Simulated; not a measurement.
# Ho2Ag2P2, PBE +U: a self-consistent calculation at fixed positions

Program: an electronic-structure code (development build), plane waves with its own PAW datasets. The cell is a known structure type with other elements put in, at an estimated volume. It was generated, and needn't be a real material.

## Input

Lengths are in Å, energies in eV and positions fractional. Keys for the starting density, mixing and convergence are left out.

```yaml
crystal:
  lattice:
    - [4.34719906, 0.0, 0.0]
    - [-2.17359953, 3.76478578, 0.0]
    - [0.0, 0.0, 7.95818592]
  atoms:
    - { symbol: Ho, position: [0.0, 0.0, 0.0], spin: 4.0 }
    - { symbol: Ho, position: [0.0, 0.0, 0.5], spin: -4.0 }
    - { symbol: Ag, position: [0.3333, 0.6667, 0.75] }
    - { symbol: Ag, position: [0.6666, 0.3333, 0.25] }
    - { symbol: P, position: [0.3333, 0.6667, 0.25] }
    - { symbol: P, position: [0.6666, 0.3333, 0.75] }
kpoints:
  mp_grid: { grid: [5, 5, 3], shift: [0.0, 0.0, 0.0] }
magnetization:
  spin_polarized: true
scf:
  occupations: { method: fermi_dirac }
hamiltonian:
  pseudopotentials: { kind: paw }
  xc: pbe
  hubbard:
    projectors: all-electron-ortho-atomic
    sites: [{ species: Ho, l: f, u_eff: 6.23 }]
basis:
  ecutwfc: 420
```

## Result

- Free energy: -39334.3227 eV per cell, -6555.7204 eV per atom (its zero depends on the PAW datasets)
- Energy extrapolated to zero smearing: -39334.3101 eV per cell
- Valence electrons: 90
- k-points at the start of the run: 38 (the crystal's symmetry wasn't imposed)
- Spin: collinear
- Total spin moment of the cell: about 0.0 μB

Electrons near each atom are the smooth valence density's integral over a sphere (radii in Å: Ho 1.40, Ag 1.40, P 1.39). The spheres may overlap, only waves up to 11 Å⁻¹ are summed, and the values aren't ionic charges. The spin moments are the program's own, from other spheres that don't overlap.

| Atom | Electrons | Spin moment, μB |
|---|---|---|
| Ho 1 | 18.97 | 3.04 |
| Ho 2 | 18.97 | -3.04 |
| Ag 3 | 18.25 | 0.00 |
| Ag 4 | 18.25 | 0.00 |
| P 5 | 4.58 | 0.00 |
| P 6 | 4.58 | 0.00 |

Long-wave Fourier components of the smooth valence density, as its integral over the cell times exp(-iG·r), in electrons:

| h k l | d, Å | Re | Im |
|---|---|---|---|
| 0 0 2 | 3.979 | -3.47 | 0.00 |
| 0 1 0 | 3.765 | 14.0 | 0.00 |
| 1 0 0 | 3.765 | 14.0 | -0.01 |
| 1 -1 0 | 3.765 | 14.0 | -0.01 |
| 0 1 1 | 3.403 | -19.7 | 0.00 |
| 0 1 -1 | 3.403 | 19.7 | 0.00 |
| 1 0 1 | 3.403 | 19.7 | 0.01 |
| 1 0 -1 | 3.403 | -19.7 | -0.01 |
| 1 -1 1 | 3.403 | -19.7 | -0.01 |
| 1 -1 -1 | 3.403 | 19.7 | 0.01 |
| 0 1 2 | 2.735 | 38.8 | 0.00 |
| 0 1 -2 | 2.735 | 38.8 | 0.00 |
| 1 0 2 | 2.735 | 38.8 | 0.00 |
| 1 0 -2 | 2.735 | 38.8 | 0.00 |

This state isn't known to be the ground state. An open f shell has many self-consistent states, and a run often ends in a higher one.
